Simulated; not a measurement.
# PrSi2Os2, PBE: a self-consistent calculation at fixed positions

Program: an electronic-structure code (development build), plane waves with its own PAW datasets. The cell is strained, with displaced atoms. It was generated, and needn't be a real material.

## Input

Lengths are in Å, energies in eV and positions fractional. Keys for the starting density, mixing and convergence are left out.

```yaml
crystal:
  lattice:
    - [0.009975, 4.234259, -0.026176]
    - [4.155764, 0.009975, 0.022983]
    - [2.055571, 2.153209, -4.983494]
  atoms:
    - { symbol: Pr, position: [0.006484, 0.980094, 0.008778] }
    - { symbol: Si, position: [0.379635, 0.377275, 0.254883] }
    - { symbol: Si, position: [0.62274, 0.621874, 0.736228] }
    - { symbol: Os, position: [0.764707, 0.249758, 0.492926] }
    - { symbol: Os, position: [0.269024, 0.765941, 0.496477] }
kpoints:
  mp_grid: { grid: [5, 5, 4], shift: [0.0, 0.0, 0.5] }
magnetization:
  spin_polarized: true
scf:
  occupations: { method: fermi_dirac }
hamiltonian:
  pseudopotentials: { kind: paw }
  xc: pbe
basis:
  ecutwfc: 420
```

## Result

- Free energy: -30978.6891 eV per cell, -6195.7378 eV per atom (its zero depends on the PAW datasets)
- Energy extrapolated to zero smearing: -30978.5913 eV per cell
- Valence electrons: 53
- k-points at the start of the run: 50
- Spin: collinear
- Total spin moment of the cell: about 2.0 μB

Electrons near each atom are the smooth valence density's integral over a sphere (radii in Å: Pr 1.40, Si 1.40, Os 1.40). The spheres may overlap, only waves up to 11 Å⁻¹ are summed, and the values aren't ionic charges. The spin moments are the program's own, from other spheres that don't overlap.

| Atom | Electrons | Spin moment, μB |
|---|---|---|
| Pr 1 | 10.44 | 1.99 |
| Si 2 | 4.01 | 0.00 |
| Si 3 | 3.99 | 0.00 |
| Os 4 | 15.08 | -0.06 |
| Os 5 | 15.08 | -0.06 |

Long-wave Fourier components of the smooth valence density, as the integral over the cell of the density times exp(-iG·r), in electrons:

| h k l | d, Å | Re | Im |
|---|---|---|---|
| 0 0 1 | 4.981 | -16.9 | -1.39 |
| 1 0 1 | 3.914 | 5.74 | -0.83 |
| 1 0 0 | 3.879 | 4.57 | -0.26 |
| 0 1 0 | 3.850 | 5.96 | 0.89 |
| 0 1 1 | 3.820 | 3.70 | 0.48 |
| 1 1 1 | 2.973 | -10.2 | 2.45 |
| 1 -1 0 | 2.959 | -10.4 | 0.10 |
| 1 0 2 | 2.629 | 5.05 | -0.60 |
| 0 1 -1 | 2.608 | 4.79 | 0.83 |
| 1 0 -1 | 2.597 | 5.46 | 0.03 |
| 0 1 2 | 2.580 | 6.52 | 0.15 |
| 1 -1 1 | 2.562 | 19.2 | -1.30 |
| 1 1 2 | 2.554 | 19.0 | -1.47 |
| 1 1 0 | 2.552 | 19.1 | -1.99 |

This state isn't known to be the ground state. An open f shell has many self-consistent states, and a run often ends in a higher one.
